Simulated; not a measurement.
# Cu2Eu2Zn2Sb4, r2SCAN: a self-consistent calculation at fixed positions

Program: an electronic-structure code (development build), plane waves with its own PAW datasets. The cell is a crystal's, with a point defect. It was generated, and needn't be a real material.

## Input

Lengths are in Å, energies in eV and positions fractional. Keys for the starting density, mixing and convergence are left out.

```yaml
crystal:
  lattice:
    - [4.417353, -0.072907, -0.112269]
    - [-2.271817, 3.854243, 0.089309]
    - [-0.411471, 0.140396, 16.783364]
  atoms:
    - { symbol: Cu, position: [0.321661, 0.651094, 0.139653] }
    - { symbol: Cu, position: [0.661043, 0.336031, 0.85825] }
    - { symbol: Eu, position: [0.991415, 0.023455, 0.002693] }
    - { symbol: Zn, position: [0.33687, 0.656629, 0.554689] }
    - { symbol: Zn, position: [0.670672, 0.333469, 0.434334] }
    - { symbol: Eu, position: [0.005805, 0.008269, 0.273695] }
    - { symbol: Sb, position: [0.329986, 0.65937, 0.864946] }
    - { symbol: Sb, position: [0.661875, 0.344725, 0.1338] }
    - { symbol: Sb, position: [0.277319, 0.669605, 0.391191] }
    - { symbol: Sb, position: [0.636681, 0.313999, 0.607831] }
kpoints:
  mp_grid: { grid: [5, 5, 1], shift: [0.0, 0.0, 0.5] }
magnetization:
  spin_polarized: false
scf:
  occupations: { method: fermi_dirac }
  lower_state_search: standard
hamiltonian:
  pseudopotentials: { kind: paw }
  xc: r2scan
basis:
  ecutwfc: 500
```

## Result

- Free energy: -63459.5443 eV per cell, -6345.9544 eV per atom (its zero depends on the PAW datasets)
- Energy extrapolated to zero smearing: -63459.3944 eV per cell
- Valence electrons: 156
- k-points at the start of the run: 13
- Spin: not polarised

Electrons near each atom are the smooth valence density's integral over a sphere (radii in Å: Cu 1.40, Eu 1.40, Zn 1.40, Sb 1.40). The spheres may overlap, only waves up to 11 Å⁻¹ are summed, and the values aren't ionic charges.

| Atom | Electrons |
|---|---|
| Cu 1 | 18.61 |
| Cu 2 | 18.47 |
| Eu 3 | 14.60 |
| Zn 4 | 11.19 |
| Zn 5 | 11.28 |
| Eu 6 | 14.68 |
| Sb 7 | 13.21 |
| Sb 8 | 13.33 |
| Sb 9 | 13.36 |
| Sb 10 | 13.06 |

Long-wave Fourier components of the smooth valence density, as its integral over the cell times exp(-iG·r), in electrons:

| h k l | d, Å | Re | Im |
|---|---|---|---|
| 0 0 1 | 16.766 | 12.7 | -17.2 |
| 0 0 2 | 8.383 | 12.4 | 5.03 |
| 0 0 3 | 5.589 | -29.1 | 10.1 |
| 0 0 4 | 4.191 | -49.0 | -8.81 |
| 1 -1 0 | 3.874 | -23.5 | -0.38 |
| 1 -1 -1 | 3.818 | 0.31 | 12.5 |
| 0 1 0 | 3.816 | -25.6 | -3.52 |
| 1 0 0 | 3.767 | -21.2 | -3.22 |
| 0 1 1 | 3.733 | 19.8 | -11.0 |
| 1 -1 1 | 3.733 | 23.7 | -5.17 |
| 0 1 -1 | 3.708 | -5.70 | 8.20 |
| 1 0 -1 | 3.703 | 22.0 | 16.9 |
| 1 0 1 | 3.648 | -5.70 | -13.3 |
| 1 -1 -2 | 3.588 | -9.60 | 4.64 |

This state isn't known to be the ground state.
